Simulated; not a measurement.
# Ru2Eu4Ga6, PBE: a self-consistent calculation at fixed positions

Program: an electronic-structure code (development build), plane waves with its own PAW datasets. The cell is a known structure type with other elements put in, then strained and with its atoms displaced. It was generated, and needn't be a real material.

## Input

Lengths are in Å, energies in eV and positions fractional. Keys for the starting density, mixing and convergence are left out.

```yaml
crystal:
  lattice:
    - [5.760489, -0.009052, 0.016353]
    - [-2.888083, 4.99591, 0.041447]
    - [0.025029, 0.087699, 8.813878]
  atoms:
    - { symbol: Ru, position: [0.004871, 0.002339, 0.998945] }
    - { symbol: Ru, position: [0.008166, 0.995142, 0.500143] }
    - { symbol: Eu, position: [0.666749, 0.34175, 0.549338] }
    - { symbol: Eu, position: [0.328543, 0.666571, 0.049438] }
    - { symbol: Eu, position: [0.669158, 0.33896, 0.948396] }
    - { symbol: Eu, position: [0.335267, 0.665327, 0.446472] }
    - { symbol: Ga, position: [0.319427, 0.162143, 0.245994] }
    - { symbol: Ga, position: [0.158599, 0.314315, 0.748747] }
    - { symbol: Ga, position: [0.848562, 0.162372, 0.248289] }
    - { symbol: Ga, position: [0.676616, 0.84001, 0.757156] }
    - { symbol: Ga, position: [0.840886, 0.679196, 0.251267] }
    - { symbol: Ga, position: [0.154228, 0.848021, 0.746827] }
kpoints:
  mp_grid: { grid: [4, 4, 2], shift: [0.5, 0.5, 0.0] }
magnetization:
  spin_polarized: false
scf:
  occupations: { method: fermi_dirac }
  lower_state_search: "off"
hamiltonian:
  pseudopotentials: { kind: paw }
  xc: pbe
basis:
  ecutwfc: 420
```

## Result

- Free energy: -69501.8590 eV per cell, -5791.8216 eV per atom (its zero depends on the PAW datasets)
- Energy extrapolated to zero smearing: -69500.2509 eV per cell
- Valence electrons: 178
- k-points at the start of the run: 16
- Spin: not polarised

Electrons near each atom are the smooth valence density's integral over a sphere (radii in Å: Ru 1.40, Eu 1.40, Ga 1.40). The spheres may overlap, only waves up to 11 Å⁻¹ are summed, and the values aren't ionic charges.

| Atom | Electrons |
|---|---|
| Ru 1 | 14.99 |
| Ru 2 | 14.97 |
| Eu 3 | 14.76 |
| Eu 4 | 14.77 |
| Eu 5 | 14.77 |
| Eu 6 | 14.75 |
| Ga 7 | 12.06 |
| Ga 8 | 12.06 |
| Ga 9 | 12.04 |
| Ga 10 | 12.03 |
| Ga 11 | 12.04 |
| Ga 12 | 12.09 |

Long-wave Fourier components of the smooth valence density, as its integral over the cell times exp(-iG·r), in electrons:

| h k l | d, Å | Re | Im |
|---|---|---|---|
| 0 0 1 | 8.812 | 0.62 | -0.09 |
| 1 -1 0 | 4.996 | 16.4 | -2.03 |
| 0 1 0 | 4.991 | 13.6 | 0.10 |
| 1 0 0 | 4.982 | 15.4 | -1.31 |
| 0 0 2 | 4.406 | 1.17 | 0.72 |
| 0 1 1 | 4.380 | -2.51 | 0.42 |
| 1 0 1 | 4.365 | 2.77 | 0.22 |
| 1 -1 -1 | 4.356 | 2.02 | 0.45 |
| 1 -1 1 | 4.337 | -3.05 | 2.25 |
| 1 0 -1 | 4.310 | -2.59 | 0.61 |
| 0 1 -1 | 4.306 | 3.84 | -1.60 |
| 0 1 2 | 3.336 | -10.5 | 0.68 |
| 1 0 2 | 3.325 | -10.1 | -1.42 |
| 1 -1 -2 | 3.313 | -7.27 | -1.62 |

This state isn't known to be the ground state.
